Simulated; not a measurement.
# Fe4Ru2O8, r2SCAN: a self-consistent calculation at fixed positions

Program: an electronic-structure code (development build), plane waves with its own PAW datasets. The cell is a known structure type with other elements put in, at an estimated volume. It was generated, and needn't be a real material.

## Input

Lengths are in Å, energies in eV and positions fractional. Keys for the starting density, mixing and convergence are left out.

```yaml
crystal:
  lattice:
    - [0.0, 3.992132, 3.992132]
    - [3.992132, 0.0, 3.992132]
    - [3.992132, 3.992132, 0.0]
  atoms:
    - { symbol: Fe, position: [0.5, 0.5, 0.5] }
    - { symbol: Fe, position: [0.0, 0.5, 0.5] }
    - { symbol: Fe, position: [0.5, 0.5, 0.0] }
    - { symbol: Fe, position: [0.5, 0.0, 0.5] }
    - { symbol: Ru, position: [0.125, 0.125, 0.125] }
    - { symbol: Ru, position: [0.875, 0.875, 0.875] }
    - { symbol: O, position: [0.2435, 0.2435, 0.2435] }
    - { symbol: O, position: [0.2305, 0.7565, 0.7565] }
    - { symbol: O, position: [0.2435, 0.2435, 0.7695] }
    - { symbol: O, position: [0.7565, 0.2305, 0.7565] }
    - { symbol: O, position: [0.7695, 0.2435, 0.2435] }
    - { symbol: O, position: [0.7565, 0.7565, 0.7565] }
    - { symbol: O, position: [0.2435, 0.7695, 0.2435] }
    - { symbol: O, position: [0.7565, 0.7565, 0.2305] }
kpoints:
  mp_grid: { grid: [4, 4, 4], shift: [0.0, 0.0, 0.0] }
magnetization:
  spin_polarized: false
scf:
  occupations: { method: fermi_dirac, width: 0.0471 }
  lower_state_search: "off"
hamiltonian:
  pseudopotentials: { kind: paw }
  xc: r2scan
basis:
  ecutwfc: 500
```

## Result

- Free energy: -34252.6518 eV per cell, -2446.6180 eV per atom (its zero depends on the PAW datasets)
- Energy extrapolated to zero smearing: -34252.6401 eV per cell
- Valence electrons: 144
- k-points at the start of the run: 8
- Spin: not polarised

Electrons near each atom are the smooth valence density's integral over a sphere (radii in Å: Fe 1.40, Ru 1.40, O 0.95). The spheres may overlap, only waves up to 11 Å⁻¹ are summed, and the values aren't ionic charges.

| Atom | Electrons |
|---|---|
| Fe 1 | 16.14 |
| Fe 2 | 16.14 |
| Fe 3 | 16.14 |
| Fe 4 | 16.14 |
| Ru 5 | 18.75 |
| Ru 6 | 18.75 |
| O 7 | 6.04 |
| O 8 | 6.04 |
| O 9 | 6.04 |
| O 10 | 6.04 |
| O 11 | 6.04 |
| O 12 | 6.04 |
| O 13 | 6.04 |
| O 14 | 6.04 |

Long-wave Fourier components of the smooth valence density, as its integral over the cell times exp(-iG·r), in electrons:

| h k l | d, Å | Re | Im |
|---|---|---|---|
| 0 0 1 | 4.610 | -7.11 | 0.00 |
| 0 1 0 | 4.610 | -7.11 | 0.00 |
| 1 0 0 | 4.610 | -7.11 | 0.00 |
| 1 1 1 | 4.610 | 7.11 | 0.00 |
| 0 1 -1 | 2.823 | 18.3 | 0.00 |
| 1 0 -1 | 2.823 | 18.3 | 0.00 |
| 1 1 2 | 2.823 | -18.3 | 0.00 |
| 1 2 1 | 2.823 | -18.3 | 0.00 |
| 1 -1 0 | 2.823 | 18.3 | 0.00 |
| 2 1 1 | 2.823 | -18.3 | 0.00 |
| 0 1 2 | 2.407 | -31.4 | 0.00 |
| 0 2 1 | 2.407 | -31.4 | 0.00 |
| 1 0 2 | 2.407 | -31.4 | 0.00 |
| 1 1 -1 | 2.407 | 31.4 | 0.00 |

This state isn't known to be the ground state.
